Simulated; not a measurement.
# TaMnN2, PBE +U with spin-orbit coupling: a self-consistent calculation at fixed positions

Program: an electronic-structure code (development build), plane waves with its own PAW datasets. The cell is a known structure type with other elements put in, at an estimated volume. It was generated, and needn't be a real material.

## Input

Lengths are in Å, energies in eV and positions fractional. Keys for the starting density, mixing and convergence are left out.

```yaml
crystal:
  lattice:
    - [3.116498, 0.0, 0.0]
    - [-1.558249, 2.698971, 0.0]
    - [0.0, -1.799311, 5.776523]
  atoms:
    - { symbol: Ta, position: [0.5, 0.0, 0.5] }
    - { symbol: Mn, position: [0.0, 0.0, 0.0], spin: 4.5, spin_axis: [0.0, -0.29739, 0.95475] }
    - { symbol: "N", position: [0.119, 0.238, 0.357] }
    - { symbol: "N", position: [0.881, 0.762, 0.643] }
kpoints:
  mp_grid: { grid: [7, 7, 3], shift: [0.0, 0.5, 0.0] }
magnetization:
  noncollinear: true
  spin_orbit: true
scf:
  occupations: { method: fermi_dirac }
hamiltonian:
  pseudopotentials: { kind: paw_fr }
  xc: pbe
  hubbard:
    projectors: all-electron-ortho-atomic
    sites: [{ species: Mn, l: d, u_eff: 2.05 }]
basis:
  ecutwfc: 420
```

## Result

- Free energy: -14621.7533 eV per cell, -3655.4383 eV per atom (its zero depends on the PAW datasets)
- Energy extrapolated to zero smearing: -14621.7481 eV per cell
- Valence electrons: 38
- k-points at the start of the run: 44
- Spin: spinor wavefunctions
- Total spin moment of the cell: about (0.0, -4.0, -0.1) μB

Electrons near each atom are the smooth valence density's integral over a sphere (radii in Å: Ta 1.40, Mn 1.40, N 1.02). The spheres may overlap, only waves up to 11 Å⁻¹ are summed, and the values aren't ionic charges. The spin moments are the program's own, under a smooth weight round each atom that overlaps its neighbours', so an atom can show some of a neighbour's spin and they needn't add up to the total.

| Atom | Electrons | Spin moment (x, y, z), μB |
|---|---|---|
| Ta 1 | 12.37 | 0.00, 0.01, 0.00 |
| Mn 2 | 14.20 | 0.00, -3.66, -0.06 |
| N 3 | 5.29 | 0.00, -0.11, 0.00 |
| N 4 | 5.29 | 0.00, -0.11, 0.00 |

Eigenvalues of the Hubbard occupation matrices (spin and orbital together):

- Mn 2 3d: 0.05 0.05 0.10 0.11 0.38 0.84 0.99 0.99 0.99 0.99

Long-wave Fourier components of the smooth valence density, as its integral over the cell times exp(-iG·r), in electrons:

| h k l | d, Å | Re | Im |
|---|---|---|---|
| 0 0 1 | 5.777 | -2.84 | 0.00 |
| 0 0 2 | 2.888 | 14.8 | 0.00 |
| 0 1 -1 | 2.667 | 8.59 | 0.00 |
| 1 0 0 | 2.667 | 8.59 | 0.00 |
| 1 -1 0 | 2.667 | 8.59 | 0.00 |
| 0 1 0 | 2.577 | 15.2 | 0.00 |
| 1 0 -1 | 2.577 | 15.2 | 0.00 |
| 1 -1 1 | 2.577 | 15.2 | 0.00 |
| 0 1 -2 | 2.291 | 7.77 | 0.00 |
| 1 0 1 | 2.291 | 7.77 | 0.00 |
| 1 -1 -1 | 2.291 | 7.77 | 0.00 |
| 0 1 1 | 2.130 | 0.10 | 0.00 |
| 1 0 -2 | 2.130 | 0.10 | 0.00 |
| 1 -1 2 | 2.130 | 0.10 | 0.00 |

This state isn't known to be the ground state.
